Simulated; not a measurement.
# Pt8Si8Gd4, PBE: a self-consistent calculation at fixed positions

Program: an electronic-structure code (development build), plane waves with its own PAW datasets. The cell is a slab in vacuum. It was generated, and needn't be a real material.

## Input

Lengths are in Å, energies in eV and positions fractional. Keys for the starting density, mixing and convergence are left out.

```yaml
crystal:
  lattice:
    - [4.240518, 0.0, 0.0]
    - [0.173943, 10.197957, 0.0]
    - [0.0, 0.0, 21.436351]
  atoms:
    - { symbol: Pt, position: [0.994984, 0.997068, 0.049646] }
    - { symbol: Pt, position: [0.993436, 0.987675, 0.245939] }
    - { symbol: Pt, position: [0.49076, 0.990473, 0.147626] }
    - { symbol: Pt, position: [0.480028, 0.979482, 0.345123] }
    - { symbol: Si, position: [0.994062, 0.496179, 0.048744] }
    - { symbol: Si, position: [0.984517, 0.490626, 0.245815] }
    - { symbol: Si, position: [0.502161, 0.490923, 0.147165] }
    - { symbol: Si, position: [0.471768, 0.481955, 0.34474] }
    - { symbol: Pt, position: [0.493994, 0.374792, 0.050794] }
    - { symbol: Pt, position: [0.479015, 0.361492, 0.248635] }
    - { symbol: Pt, position: [0.99252, 0.618859, 0.146679] }
    - { symbol: Pt, position: [0.979667, 0.602762, 0.347438] }
    - { symbol: Si, position: [0.504304, 0.128714, 0.051582] }
    - { symbol: Si, position: [0.490003, 0.118172, 0.24782] }
    - { symbol: Si, position: [0.009692, 0.864687, 0.14848] }
    - { symbol: Si, position: [0.992183, 0.847882, 0.343181] }
    - { symbol: Gd, position: [0.495645, 0.734746, 0.048174] }
    - { symbol: Gd, position: [0.485966, 0.732421, 0.246632] }
    - { symbol: Gd, position: [0.006765, 0.249379, 0.150906] }
    - { symbol: Gd, position: [0.980018, 0.240168, 0.346236] }
kpoints:
  mp_grid: { grid: [4, 2, 1], shift: [0.0, 0.0, 0.0] }
magnetization:
  spin_polarized: false
scf:
  occupations: { method: fermi_dirac }
  lower_state_search: "off"
hamiltonian:
  pseudopotentials: { kind: paw }
  xc: pbe
basis:
  ecutwfc: 420
```

## Result

- Free energy: -142585.2274 eV per cell, -7129.2614 eV per atom (its zero depends on the PAW datasets)
- Energy extrapolated to zero smearing: -142583.3528 eV per cell
- Valence electrons: 248
- k-points at the start of the run: 6
- Spin: not polarised

Electrons near each atom are the smooth valence density's integral over a sphere (radii in Å: Pt 1.40, Si 1.40, Gd 1.40). The spheres may overlap, only waves up to 11 Å⁻¹ are summed, and the values aren't ionic charges.

| Atom | Electrons |
|---|---|
| Pt 1 | 16.94 |
| Pt 2 | 17.11 |
| Pt 3 | 17.11 |
| Pt 4 | 16.94 |
| Si 5 | 3.42 |
| Si 6 | 3.56 |
| Si 7 | 3.60 |
| Si 8 | 3.46 |
| Pt 9 | 17.10 |
| Pt 10 | 17.26 |
| Pt 11 | 17.24 |
| Pt 12 | 17.06 |
| Si 13 | 3.36 |
| Si 14 | 3.62 |
| Si 15 | 3.68 |
| Si 16 | 3.35 |
| Gd 17 | 15.75 |
| Gd 18 | 15.79 |
| Gd 19 | 15.79 |
| Gd 20 | 15.75 |

Long-wave Fourier components of the smooth valence density, as its integral over the cell times exp(-iG·r), in electrons:

| h k l | d, Å | Re | Im |
|---|---|---|---|
| 0 0 1 | 21.436 | 61.1 | -179 |
| 0 0 2 | 10.718 | -49.0 | -37.9 |
| 0 1 0 | 10.198 | 11.8 | 1.15 |
| 0 1 1 | 9.209 | 2.77 | -6.61 |
| 0 1 -1 | 9.209 | 3.18 | 11.7 |
| 0 1 2 | 7.388 | -2.17 | -0.70 |
| 0 1 -2 | 7.388 | -5.39 | 4.11 |
| 0 0 3 | 7.146 | 31.3 | -21.0 |
| 0 1 3 | 5.852 | -0.01 | 1.60 |
| 0 1 -3 | 5.852 | 0.86 | 0.82 |
| 0 0 4 | 5.359 | -13.3 | -50.0 |
| 0 2 0 | 5.099 | 14.2 | 2.26 |
| 0 2 1 | 4.961 | 1.33 | -0.63 |
| 0 2 -1 | 4.961 | 3.23 | 18.4 |

This state isn't known to be the ground state.
